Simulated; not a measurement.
# Ga2CaAl2, a composed functional: a self-consistent calculation at fixed positions

Program: an electronic-structure code (development build), plane waves with its own PAW datasets. The cell is strained, with displaced atoms. It was generated, and needn't be a real material.

## Input

Lengths are in Å, energies in eV and positions fractional. Keys for the starting density, mixing and convergence are left out.

```yaml
crystal:
  lattice:
    - [0.041302, 4.357639, -0.043378]
    - [4.3153, 0.041302, 0.028685]
    - [2.141373, 2.255316, -5.53042]
  atoms:
    - { symbol: Ga, position: [0.348315, 0.326558, 0.240136] }
    - { symbol: Ga, position: [0.588537, 0.637308, 0.759349] }
    - { symbol: Ca, position: [0.001914, 0.028239, 0.997368] }
    - { symbol: Al, position: [0.774095, 0.274887, 0.475817] }
    - { symbol: Al, position: [0.273055, 0.753062, 0.458985] }
kpoints:
  mp_grid: { grid: [5, 5, 3], shift: [0.5, 0.5, 0.0] }
magnetization:
  spin_polarized: false
scf:
  occupations: { method: cold, width: 0.0396 }
  lower_state_search: "off"
hamiltonian:
  pseudopotentials: { kind: paw }
  xc: { exchange: r2scan, correlation: pbe }
basis:
  ecutwfc: 500
```

## Result

- Free energy: -10483.3053 eV per cell, -2096.6611 eV per atom (its zero depends on the PAW datasets)
- Energy extrapolated to zero smearing: -10483.3051 eV per cell
- Valence electrons: 42
- k-points at the start of the run: 38
- Spin: not polarised

Electrons near each atom are the smooth valence density's integral over a sphere (radii in Å: Ga 1.40, Ca 1.40, Al 1.40). The spheres may overlap, only waves up to 11 Å⁻¹ are summed, and the values aren't ionic charges.

| Atom | Electrons |
|---|---|
| Ga 1 | 12.39 |
| Ga 2 | 12.11 |
| Ca 3 | 8.36 |
| Al 4 | 2.09 |
| Al 5 | 2.12 |

Long-wave Fourier components of the smooth valence density, as its integral over the cell times exp(-iG·r), in electrons:

| h k l | d, Å | Re | Im |
|---|---|---|---|
| 0 0 1 | 5.522 | 5.75 | -0.60 |
| 1 0 1 | 4.081 | -8.31 | -3.04 |
| 0 1 0 | 4.037 | -5.12 | -2.56 |
| 1 0 0 | 4.025 | -8.16 | -3.10 |
| 0 1 1 | 4.000 | -10.9 | -3.16 |
| 1 1 1 | 3.095 | 21.6 | 4.67 |
| 1 -1 0 | 3.036 | 22.3 | 2.52 |
| 1 0 2 | 2.840 | 16.6 | 2.46 |
| 0 1 -1 | 2.819 | 19.2 | 0.52 |
| 1 0 -1 | 2.784 | 16.3 | 2.02 |
| 0 1 2 | 2.782 | 13.0 | 0.18 |
| 0 0 2 | 2.761 | -11.6 | 0.34 |
| 1 1 2 | 2.705 | 10.1 | 0.74 |
| 1 1 0 | 2.695 | 2.78 | -1.92 |

This state isn't known to be the ground state.
